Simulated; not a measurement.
# Ge2Dy2Au2, a composed functional: a self-consistent calculation at fixed positions

Program: an electronic-structure code (development build), plane waves with its own PAW datasets. The cell is a known structure type with other elements put in, at an estimated volume. It was generated, and needn't be a real material.

## Input

Lengths are in Å, energies in eV and positions fractional. Keys for the starting density, mixing and convergence are left out.

```yaml
crystal:
  lattice:
    - [2.237769, 3.875928, 0.0]
    - [-2.237769, 3.875928, 0.0]
    - [0.0, 0.0, 7.118185]
  atoms:
    - { symbol: Ge, position: [0.6667, 0.6666, 0.47249] }
    - { symbol: Ge, position: [0.3334, 0.3333, 0.97249] }
    - { symbol: Dy, position: [0.0, 0.0, 0.2498] }
    - { symbol: Dy, position: [0.0, 0.0, 0.7498] }
    - { symbol: Au, position: [0.6667, 0.6666, 0.07] }
    - { symbol: Au, position: [0.3334, 0.3333, 0.57] }
kpoints:
  mp_grid: { grid: [5, 5, 3], shift: [0.0, 0.0, 0.5] }
magnetization:
  spin_polarized: false
scf:
  occupations: { method: fermi_dirac }
  lower_state_search: "off"
hamiltonian:
  pseudopotentials: { kind: paw }
  xc:
    exchange: { pbe: { weight: 1.0, kappa: 0.504, mu: 0.2426 } }
    correlation: pbesol
basis:
  ecutwfc: 420
```

## Result

- Free energy: -56235.8554 eV per cell, -9372.6426 eV per atom (its zero depends on the PAW datasets)
- Energy extrapolated to zero smearing: -56235.0849 eV per cell
- Valence electrons: 106
- k-points at the start of the run: 24
- Spin: not polarised

Electrons near each atom are the smooth valence density's integral over a sphere (radii in Å: Ge 1.40, Dy 1.40, Au 1.40). The spheres may overlap, only waves up to 11 Å⁻¹ are summed, and the values aren't ionic charges.

| Atom | Electrons |
|---|---|
| Ge 1 | 13.08 |
| Ge 2 | 13.08 |
| Dy 3 | 18.00 |
| Dy 4 | 18.00 |
| Au 5 | 18.04 |
| Au 6 | 18.04 |

Long-wave Fourier components of the smooth valence density, as its integral over the cell times exp(-iG·r), in electrons:

| h k l | d, Å | Re | Im |
|---|---|---|---|
| 1 0 0 | 3.876 | 4.45 | 0.01 |
| 0 1 0 | 3.876 | 4.45 | -0.01 |
| 1 1 0 | 3.876 | 4.46 | 0.00 |
| 0 0 2 | 3.559 | 8.62 | -13.5 |
| 1 0 1 | 3.404 | 12.7 | 2.61 |
| 1 0 -1 | 3.404 | -12.7 | 2.61 |
| 0 1 1 | 3.404 | 12.7 | 2.61 |
| 0 1 -1 | 3.404 | -12.7 | 2.61 |
| 1 1 1 | 3.404 | -12.7 | -2.61 |
| 1 1 -1 | 3.404 | 12.7 | -2.61 |
| 1 0 2 | 2.622 | -37.7 | 4.77 |
| 1 0 -2 | 2.622 | -37.7 | -4.76 |
| 0 1 2 | 2.622 | -37.7 | 4.76 |
| 0 1 -2 | 2.622 | -37.7 | -4.77 |

This state isn't known to be the ground state.
